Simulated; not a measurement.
# FeSe, r2SCAN +U: a self-consistent calculation at fixed positions

Program: an electronic-structure code (development build), plane waves with its own PAW datasets. The cell is a known structure type with other elements put in, at an estimated volume. It was generated, and needn't be a real material.

## Input

Lengths are in Å, energies in eV and positions fractional. Keys for the starting density, mixing and convergence are left out.

```yaml
crystal:
  lattice:
    - [0.0, 2.6665752, 2.6665752]
    - [2.6665752, 0.0, 2.6665752]
    - [2.6665752, 2.6665752, 0.0]
  atoms:
    - { symbol: Fe, position: [0.0, 0.0, 0.0], spin: 4.0 }
    - { symbol: Se, position: [0.5, 0.5, 0.5] }
kpoints:
  mp_grid: { grid: [6, 6, 6], shift: [0.0, 0.0, 0.0] }
magnetization:
  spin_polarized: true
scf:
  occupations: { method: gaussian, width: 0.0282 }
hamiltonian:
  pseudopotentials: { kind: paw }
  xc: r2scan
  hubbard:
    projectors: all-electron-ortho-atomic
    sites: [{ species: Fe, l: d, u_eff: 3.36 }]
basis:
  ecutwfc: 500
```

## Result

- Free energy: -9963.5971 eV per cell, -4981.7986 eV per atom (its zero depends on the PAW datasets)
- Energy extrapolated to zero smearing: -9963.5971 eV per cell
- Valence electrons: 32
- k-points at the start of the run: 112 (the crystal's symmetry wasn't imposed)
- Spin: collinear
- Total spin moment of the cell: about 4.0 μB

Electrons near each atom are the smooth valence density's integral over a sphere (radii in Å: Fe 1.40, Se 1.40). The spheres may overlap, only waves up to 11 Å⁻¹ are summed, and the values aren't ionic charges. The spin moments are the program's own, from other spheres that don't overlap.

| Atom | Electrons | Spin moment, μB |
|---|---|---|
| Fe 1 | 14.98 | 3.68 |
| Se 2 | 15.28 | 0.13 |

Eigenvalues of the Hubbard occupation matrices (spin up; spin down):

- Fe 1 3d: 0.99 0.99 1.00 1.00 1.00; 0.03 0.03 0.11 0.14 0.99

Long-wave Fourier components of the smooth valence density, as the integral over the cell of the density times exp(-iG·r), in electrons:

| h k l | d, Å | Re | Im |
|---|---|---|---|
| 0 0 1 | 3.079 | 0.26 | 0.00 |
| 0 1 0 | 3.079 | 0.34 | 0.00 |
| 1 0 0 | 3.079 | 0.26 | 0.00 |
| 1 1 1 | 3.079 | 0.34 | 0.00 |
| 0 1 1 | 2.667 | 20.6 | 0.00 |
| 1 0 1 | 2.667 | 20.5 | 0.00 |
| 1 1 0 | 2.667 | 20.6 | 0.00 |
| 0 1 -1 | 1.886 | 15.3 | 0.00 |
| 1 0 -1 | 1.886 | 15.1 | 0.00 |
| 1 1 2 | 1.886 | 15.3 | 0.00 |
| 1 2 1 | 1.886 | 15.5 | 0.00 |
| 1 -1 0 | 1.886 | 15.3 | 0.00 |
| 2 1 1 | 1.886 | 15.3 | 0.00 |
| 0 1 2 | 1.608 | 0.53 | 0.00 |

This state isn't known to be the ground state.
